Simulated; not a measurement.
# Pb2SrIn2, a composed functional: a self-consistent calculation at fixed positions

Program: an electronic-structure code (development build), plane waves with its own PAW datasets. The cell is a known structure type with other elements put in, then strained and with its atoms displaced. It was generated, and needn't be a real material.

## Input

Lengths are in Å, energies in eV and positions fractional. Keys for the starting density, mixing and convergence are left out.

```yaml
crystal:
  lattice:
    - [-4.1e-05, 4.727837, 0.00117]
    - [4.72102, -4.1e-05, -0.000642]
    - [2.361295, 2.36243, -5.923179]
  atoms:
    - { symbol: Pb, position: [0.41123, 0.423134, 0.216642] }
    - { symbol: Pb, position: [0.686839, 0.634908, 0.681238] }
    - { symbol: Sr, position: [0.957308, 0.988626, 0.029766] }
    - { symbol: In, position: [0.753476, 0.30524, 0.470286] }
    - { symbol: In, position: [0.183826, 0.762369, 0.532733] }
kpoints:
  mp_grid: { grid: [4, 4, 3], shift: [0.0, 0.0, 0.0] }
magnetization:
  spin_polarized: false
scf:
  occupations: { method: fermi_dirac }
  lower_state_search: "off"
hamiltonian:
  pseudopotentials: { kind: paw }
  xc: { exchange: r2scan, correlation: pbesol }
basis:
  ecutwfc: 500
```

## Result

- Free energy: -38670.6163 eV per cell, -7734.1233 eV per atom (its zero depends on the PAW datasets)
- Energy extrapolated to zero smearing: -38670.5924 eV per cell
- Valence electrons: 64
- k-points at the start of the run: 26
- Spin: not polarised

Electrons near each atom are the smooth valence density's integral over a sphere (radii in Å: Pb 1.40, Sr 1.40, In 1.40). The spheres may overlap, only waves up to 11 Å⁻¹ are summed, and the values aren't ionic charges.

| Atom | Electrons |
|---|---|
| Pb 1 | 12.29 |
| Pb 2 | 12.70 |
| Sr 3 | 8.01 |
| In 4 | 11.81 |
| In 5 | 11.94 |

Long-wave Fourier components of the smooth valence density, as its integral over the cell times exp(-iG·r), in electrons:

| h k l | d, Å | Re | Im |
|---|---|---|---|
| 0 0 1 | 5.923 | -16.5 | -2.10 |
| 1 0 0 | 4.392 | -2.23 | 6.60 |
| 1 0 1 | 4.390 | -7.99 | 0.27 |
| 0 1 1 | 4.386 | -5.42 | -1.94 |
| 0 1 0 | 4.385 | -11.9 | 3.94 |
| 1 -1 0 | 3.341 | 6.15 | -7.62 |
| 1 1 1 | 3.341 | 5.03 | -1.59 |
| 1 0 -1 | 3.031 | 8.29 | -6.64 |
| 1 0 2 | 3.030 | 13.5 | 3.05 |
| 0 1 2 | 3.029 | 20.5 | 3.80 |
| 0 1 -1 | 3.029 | 18.6 | -4.93 |
| 0 0 2 | 2.962 | 6.26 | -10.7 |
| 1 -1 -1 | 2.910 | 13.0 | 9.37 |
| 1 1 0 | 2.910 | 18.5 | 0.99 |

This state isn't known to be the ground state.
